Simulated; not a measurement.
# S2TlCo2, r2SCAN: a self-consistent calculation at fixed positions

Program: an electronic-structure code (development build), plane waves with its own PAW datasets. The cell matches entry 1524706 of the Crystallography Open Database, at 0.971 times its volume per atom.

## Input

Lengths are in Å, energies in eV and positions fractional. Keys for the starting density, mixing and convergence are left out.

```yaml
crystal:
  lattice:
    - [-1.85204547, 1.85204547, 6.41408745]
    - [1.85204547, -1.85204547, 6.41408745]
    - [1.85204547, 1.85204547, -6.41408745]
  atoms:
    - { symbol: S, position: [0.3474, 0.3474, 0.0] }
    - { symbol: S, position: [0.6526, 0.6526, 0.0] }
    - { symbol: Tl, position: [0.0, 0.0, 0.0] }
    - { symbol: Co, position: [0.75, 0.25, 0.5] }
    - { symbol: Co, position: [0.25, 0.75, 0.5] }
kpoints:
  mp_grid: { grid: [5, 5, 7], shift: [0.0, 0.0, 0.0] }
magnetization:
  spin_polarized: true
scf:
  occupations: { method: fermi_dirac }
hamiltonian:
  pseudopotentials: { kind: paw }
  xc: r2scan
basis:
  ecutwfc: 500
```

## Result

- Free energy: -23535.0707 eV per cell, -4707.0141 eV per atom (its zero depends on the PAW datasets)
- Energy extrapolated to zero smearing: -23535.0209 eV per cell
- Valence electrons: 59
- k-points at the start of the run: 54
- Spin: collinear
- Total spin moment of the cell: about 4.0 μB

Electrons near each atom are the smooth valence density's integral over a sphere (radii in Å: S 1.32, Tl 1.40, Co 1.39). The spheres may overlap, only waves up to 11 Å⁻¹ are summed, and the values aren't ionic charges. The spin moments are the program's own, from other spheres that don't overlap.

| Atom | Electrons | Spin moment, μB |
|---|---|---|
| S 1 | 5.66 | 0.12 |
| S 2 | 5.66 | 0.12 |
| Tl 3 | 11.19 | 0.02 |
| Co 4 | 17.12 | 1.78 |
| Co 5 | 17.12 | 1.78 |

Long-wave Fourier components of the smooth valence density, as its integral over the cell times exp(-iG·r), in electrons:

| h k l | d, Å | Re | Im |
|---|---|---|---|
| 1 1 -1 | 6.414 | -23.9 | 0.00 |
| 0 1 0 | 3.559 | 4.23 | 0.00 |
| 1 0 -1 | 3.559 | 4.23 | 0.00 |
| 0 1 -1 | 3.559 | 4.23 | 0.00 |
| 1 0 0 | 3.559 | 4.23 | 0.00 |
| 2 2 -2 | 3.207 | 28.9 | 0.00 |
| 1 2 -1 | 2.800 | 10.8 | 0.00 |
| 1 2 -2 | 2.800 | 10.8 | 0.00 |
| 2 1 -1 | 2.800 | 10.8 | 0.00 |
| 2 1 -2 | 2.800 | 10.8 | 0.00 |
| 1 -1 0 | 2.619 | -13.4 | 0.00 |
| 0 0 1 | 2.619 | -13.4 | 0.00 |
| 0 2 -1 | 2.425 | 26.4 | 0.00 |
| 1 1 0 | 2.425 | 26.4 | 0.00 |

This state isn't known to be the ground state.
